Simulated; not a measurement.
# HgIn2O6, a composed functional: a self-consistent calculation at fixed positions

Program: an electronic-structure code (development build), plane waves with its own PAW datasets. The cell is a known structure type with other elements put in, at an estimated volume. It was generated, and needn't be a real material.

## Input

Lengths are in Å, energies in eV and positions fractional. Keys for the starting density, mixing and convergence are left out.

```yaml
crystal:
  lattice:
    - [4.948406, 0.0, 0.0]
    - [-2.474203, 4.285449, 0.0]
    - [0.0, 0.0, 5.086241]
  atoms:
    - { symbol: Hg, position: [0.0, 0.0, 0.0] }
    - { symbol: In, position: [0.3333, 0.6667, 0.5] }
    - { symbol: In, position: [0.6667, 0.3333, 0.5] }
    - { symbol: O, position: [0.38, 0.0, 0.2955] }
    - { symbol: O, position: [0.0, 0.38, 0.2955] }
    - { symbol: O, position: [0.62, 0.62, 0.2955] }
    - { symbol: O, position: [0.0, 0.62, 0.7045] }
    - { symbol: O, position: [0.62, 0.0, 0.7045] }
    - { symbol: O, position: [0.38, 0.38, 0.7045] }
kpoints:
  mp_grid: { grid: [4, 4, 4], shift: [0.0, 0.0, 0.0] }
magnetization:
  spin_polarized: false
scf:
  occupations: { method: fermi_dirac }
  lower_state_search: "off"
hamiltonian:
  pseudopotentials: { kind: paw }
  xc: { exchange: slater, correlation: pbe }
basis:
  ecutwfc: 420
```

## Result

- Free energy: -27498.4766 eV per cell, -3055.3863 eV per atom (its zero depends on the PAW datasets)
- Energy extrapolated to zero smearing: -27498.3529 eV per cell
- Valence electrons: 82
- k-points at the start of the run: 24
- Spin: not polarised

Electrons near each atom are the smooth valence density's integral over a sphere (radii in Å: Hg 1.40, In 1.40, O 0.95). The spheres may overlap, only waves up to 11 Å⁻¹ are summed, and the values aren't ionic charges.

| Atom | Electrons |
|---|---|
| Hg 1 | 18.28 |
| In 2 | 13.81 |
| In 3 | 13.81 |
| O 4 | 5.68 |
| O 5 | 5.68 |
| O 6 | 5.68 |
| O 7 | 5.68 |
| O 8 | 5.68 |
| O 9 | 5.68 |

Long-wave Fourier components of the smooth valence density, as its integral over the cell times exp(-iG·r), in electrons:

| h k l | d, Å | Re | Im |
|---|---|---|---|
| 0 0 1 | 5.086 | -13.2 | 0.00 |
| 0 1 0 | 4.285 | 1.23 | 0.00 |
| 1 0 0 | 4.285 | 1.23 | 0.00 |
| 1 -1 0 | 4.285 | 1.22 | 0.00 |
| 0 1 1 | 3.277 | 22.4 | 0.00 |
| 0 1 -1 | 3.277 | 22.4 | 0.00 |
| 1 0 1 | 3.277 | 22.4 | 0.00 |
| 1 0 -1 | 3.277 | 22.4 | 0.00 |
| 1 -1 1 | 3.277 | 22.4 | 0.00 |
| 1 -1 -1 | 3.277 | 22.4 | 0.00 |
| 0 0 2 | 2.543 | 4.07 | 0.00 |
| 1 1 0 | 2.474 | 12.2 | 0.00 |
| 1 -2 0 | 2.474 | 12.2 | 0.00 |
| 2 -1 0 | 2.474 | 12.2 | 0.00 |

This state isn't known to be the ground state.
